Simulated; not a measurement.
# KCrF3, PBE with spin-orbit coupling: a self-consistent calculation at fixed positions

Program: an electronic-structure code (development build), plane waves with its own PAW datasets. The cell is a known structure type with other elements put in, at an estimated volume. It was generated, and needn't be a real material.

## Input

Lengths are in Å, energies in eV and positions fractional. Keys for the starting density, mixing and convergence are left out.

```yaml
crystal:
  lattice:
    - [3.91602781, 0.0, 0.0]
    - [0.0, 3.91602781, 0.0]
    - [0.0, 0.0, 3.91602781]
  atoms:
    - { symbol: K, position: [0.5, 0.5, 0.5] }
    - { symbol: Cr, position: [0.0, 0.0, 0.0], spin: 3, spin_axis: [1.0, 0.0, 0.0] }
    - { symbol: F, position: [0.5, 0.0, 0.0] }
    - { symbol: F, position: [0.0, 0.5, 0.0] }
    - { symbol: F, position: [0.0, 0.0, 0.5] }
kpoints:
  mp_grid: { grid: [5, 5, 5], shift: [0.0, 0.0, 0.0] }
magnetization:
  noncollinear: true
  spin_orbit: true
scf:
  occupations: { method: gaussian, width: 0.1607 }
hamiltonian:
  pseudopotentials: { kind: paw_fr }
  xc: pbe
basis:
  ecutwfc: 420
```

## Result

- Free energy: -7344.0644 eV per cell, -1468.8129 eV per atom (its zero depends on the PAW datasets)
- Energy extrapolated to zero smearing: -7344.0593 eV per cell
- Valence electrons: 44
- k-points at the start of the run: 18
- Spin: spinor wavefunctions
- Total spin moment of the cell: about (4.0, 0.0, 0.0) μB

Electrons near each atom are the smooth valence density's integral over a sphere (radii in Å: K 1.40, Cr 1.40, F 0.96). The spheres may overlap, only waves up to 11 Å⁻¹ are summed, and the values aren't ionic charges. The spin moments are the program's own, under a smooth weight round each atom that overlaps its neighbours', so an atom can show some of a neighbour's spin and they needn't add up to the total.

| Atom | Electrons | Spin moment (x, y, z), μB |
|---|---|---|
| K 1 | 7.89 | 0.01, 0.00, 0.00 |
| Cr 2 | 14.17 | 3.36, 0.00, 0.00 |
| F 3 | 6.79 | 0.42, 0.00, 0.00 |
| F 4 | 6.79 | 0.42, 0.00, 0.00 |
| F 5 | 6.79 | 0.42, 0.00, 0.00 |

Long-wave Fourier components of the smooth valence density, as its integral over the cell times exp(-iG·r), in electrons:

| h k l | d, Å | Re | Im |
|---|---|---|---|
| 0 0 1 | 3.916 | 10.8 | 0.00 |
| 0 1 0 | 3.916 | 10.8 | 0.00 |
| 1 0 0 | 3.916 | 10.8 | 0.00 |
| 0 1 1 | 2.769 | 8.37 | 0.00 |
| 0 1 -1 | 2.769 | 8.37 | 0.00 |
| 1 0 1 | 2.769 | 8.37 | 0.00 |
| 1 0 -1 | 2.769 | 8.37 | 0.00 |
| 1 1 0 | 2.769 | 8.37 | 0.00 |
| 1 -1 0 | 2.769 | 8.37 | 0.00 |
| 1 1 1 | 2.261 | -9.54 | 0.00 |
| 1 1 -1 | 2.261 | -9.54 | 0.00 |
| 1 -1 1 | 2.261 | -9.54 | 0.00 |
| 1 -1 -1 | 2.261 | -9.54 | 0.00 |
| 0 0 2 | 1.958 | 21.2 | 0.00 |

This state isn't known to be the ground state.
